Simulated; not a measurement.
# F6MoNa, a composed functional: a self-consistent calculation at fixed positions

Program: an electronic-structure code (development build), plane waves with its own PAW datasets. The cell is strained, with displaced atoms. It was generated, and needn't be a real material.

## Input

Lengths are in Å, energies in eV and positions fractional. Keys for the starting density, mixing and convergence are left out.

```yaml
crystal:
  lattice:
    - [-0.00151, 4.073293, 4.008074]
    - [4.03945, -0.030225, 4.036789]
    - [4.007829, 4.070385, 0.001397]
  atoms:
    - { symbol: F, position: [0.777726, 0.212138, 0.218975] }
    - { symbol: F, position: [0.210999, 0.786548, 0.208549] }
    - { symbol: F, position: [0.219638, 0.797621, 0.775721] }
    - { symbol: F, position: [0.794917, 0.210196, 0.786469] }
    - { symbol: F, position: [0.202586, 0.211296, 0.781786] }
    - { symbol: F, position: [0.795912, 0.786911, 0.224849] }
    - { symbol: Mo, position: [0.00379, 0.999443, 0.992966] }
    - { symbol: Na, position: [0.490285, 0.492553, 0.497201] }
kpoints:
  mp_grid: { grid: [4, 4, 4], shift: [0.5, 0.0, 0.5] }
magnetization:
  spin_polarized: false
scf:
  occupations: { method: fermi_dirac, width: 0.0252 }
  lower_state_search: "off"
hamiltonian:
  pseudopotentials: { kind: paw }
  xc: { exchange: { rpw86: 0.27, b88: 0.73 }, correlation: pbe }
basis:
  ecutwfc: 420
```

## Result

- Free energy: -11335.7183 eV per cell, -1416.9648 eV per atom (its zero depends on the PAW datasets)
- Energy extrapolated to zero smearing: -11335.7004 eV per cell
- Valence electrons: 65
- k-points at the start of the run: 32
- Spin: not polarised

Electrons near each atom are the smooth valence density's integral over a sphere (radii in Å: F 0.96, Mo 1.40, Na 1.40). The spheres may overlap, only waves up to 11 Å⁻¹ are summed, and the values aren't ionic charges.

| Atom | Electrons |
|---|---|
| F 1 | 6.86 |
| F 2 | 6.89 |
| F 3 | 6.93 |
| F 4 | 6.91 |
| F 5 | 6.97 |
| F 6 | 6.91 |
| Mo 7 | 17.06 |
| Na 8 | 8.31 |

Long-wave Fourier components of the smooth valence density, as the integral over the cell of the density times exp(-iG·r), in electrons:

| h k l | d, Å | Re | Im |
|---|---|---|---|
| 0 1 0 | 4.705 | 12.1 | -0.38 |
| 1 0 0 | 4.660 | 12.0 | -0.68 |
| 1 1 1 | 4.658 | 13.8 | -0.78 |
| 0 0 1 | 4.656 | 10.3 | 0.28 |
| 1 0 1 | 4.087 | 30.7 | 0.91 |
| 0 1 1 | 4.024 | 30.2 | 1.20 |
| 1 1 0 | 4.022 | 30.8 | 0.11 |
| 1 -1 0 | 2.879 | 5.43 | -0.22 |
| 0 1 -1 | 2.876 | 5.19 | -0.82 |
| 2 1 1 | 2.857 | 6.50 | 1.40 |
| 1 1 2 | 2.856 | 5.15 | 0.77 |
| 1 2 1 | 2.855 | 6.19 | 1.89 |
| 1 0 -1 | 2.834 | 4.85 | -0.72 |
| 1 -1 1 | 2.469 | -2.79 | 0.14 |

This state isn't known to be the ground state.
